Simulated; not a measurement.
# BaGd2CoO5, r2SCAN +U: a self-consistent calculation at fixed positions

Program: an electronic-structure code (development build), plane waves with its own PAW datasets. The cell matches entry 2002134 of the Crystallography Open Database, at 0.981 times its volume per atom.

## Input

Lengths are in Å, energies in eV and positions fractional. Keys for the starting density, mixing and convergence are left out.

```yaml
crystal:
  lattice:
    - [0.0, 5.822738, 0.0]
    - [3.746028, 0.0, 0.0]
    - [1.873014, 2.911369, -5.773056]
  atoms:
    - { symbol: Ba, position: [0.0, 0.0, 0.0] }
    - { symbol: Gd, position: [0.7033, 0.2033, 0.5934] }
    - { symbol: Gd, position: [0.2967, 0.7967, 0.4066] }
    - { symbol: Co, position: [0.5, 0.5, 0.0] }
    - { symbol: O, position: [0.5, 0.0, 0.0] }
    - { symbol: O, position: [0.109, 0.351, 0.298] }
    - { symbol: O, position: [0.593, 0.351, 0.298] }
    - { symbol: O, position: [0.891, 0.649, 0.702] }
    - { symbol: O, position: [0.407, 0.649, 0.702] }
kpoints:
  mp_grid: { grid: [4, 5, 3], shift: [0.5, 0.5, 0.5] }
magnetization:
  spin_polarized: false
scf:
  occupations: { method: gaussian, width: 0.1496 }
hamiltonian:
  pseudopotentials: { kind: paw }
  xc: r2scan
  hubbard:
    projectors: all-electron-ortho-atomic
    sites:
      - { species: Co, l: d, u_eff: 2.38 }
      - { species: Gd, l: f, u_eff: 6.03 }
basis:
  ecutwfc: 500
```

## Result

- Free energy: -32622.4507 eV per cell, -3624.7167 eV per atom (its zero depends on the PAW datasets)
- Energy extrapolated to zero smearing: -32622.3939 eV per cell
- Valence electrons: 93
- k-points at the start of the run: 30 (the crystal's symmetry wasn't imposed)
- Spin: not polarised

Electrons near each atom are the smooth valence density's integral over a sphere (radii in Å: Ba 1.40, Gd 1.40, Co 1.39, O 0.95). The spheres may overlap, only waves up to 11 Å⁻¹ are summed, and the values aren't ionic charges.

| Atom | Electrons |
|---|---|
| Ba 1 | 7.34 |
| Gd 2 | 16.00 |
| Gd 3 | 16.00 |
| Co 4 | 16.94 |
| O 5 | 5.83 |
| O 6 | 5.68 |
| O 7 | 5.68 |
| O 8 | 5.68 |
| O 9 | 5.68 |

Eigenvalues of the Hubbard occupation matrices (for one spin):

- Gd 2 4f: 0.00 0.01 0.01 0.70 1.00 1.00 1.00
- Gd 3 4f: 0.00 0.01 0.01 0.70 1.00 1.00 1.00
- Co 4 3d: 0.30 0.41 0.99 0.99 1.00

Long-wave Fourier components of the smooth valence density, as its integral over the cell times exp(-iG·r), in electrons:

| h k l | d, Å | Re | Im |
|---|---|---|---|
| 0 0 1 | 5.773 | -3.70 | 0.00 |
| 1 0 0 | 5.199 | -23.1 | 0.00 |
| 1 0 1 | 5.199 | -23.1 | 0.00 |
| 0 1 0 | 3.563 | -8.87 | 0.00 |
| 0 1 1 | 3.563 | -8.87 | 0.00 |
| 1 0 2 | 3.211 | 4.45 | 0.00 |
| 1 0 -1 | 3.211 | 4.45 | 0.00 |
| 1 1 1 | 3.150 | -9.43 | -0.01 |
| 1 -1 0 | 3.150 | -9.43 | 0.00 |
| 2 0 1 | 2.911 | 22.7 | 0.00 |
| 0 0 2 | 2.886 | 13.0 | 0.00 |
| 1 1 0 | 2.765 | 26.7 | 0.01 |
| 1 1 2 | 2.765 | 26.7 | 0.01 |
| 1 -1 1 | 2.765 | 26.7 | -0.01 |

This state isn't known to be the ground state.
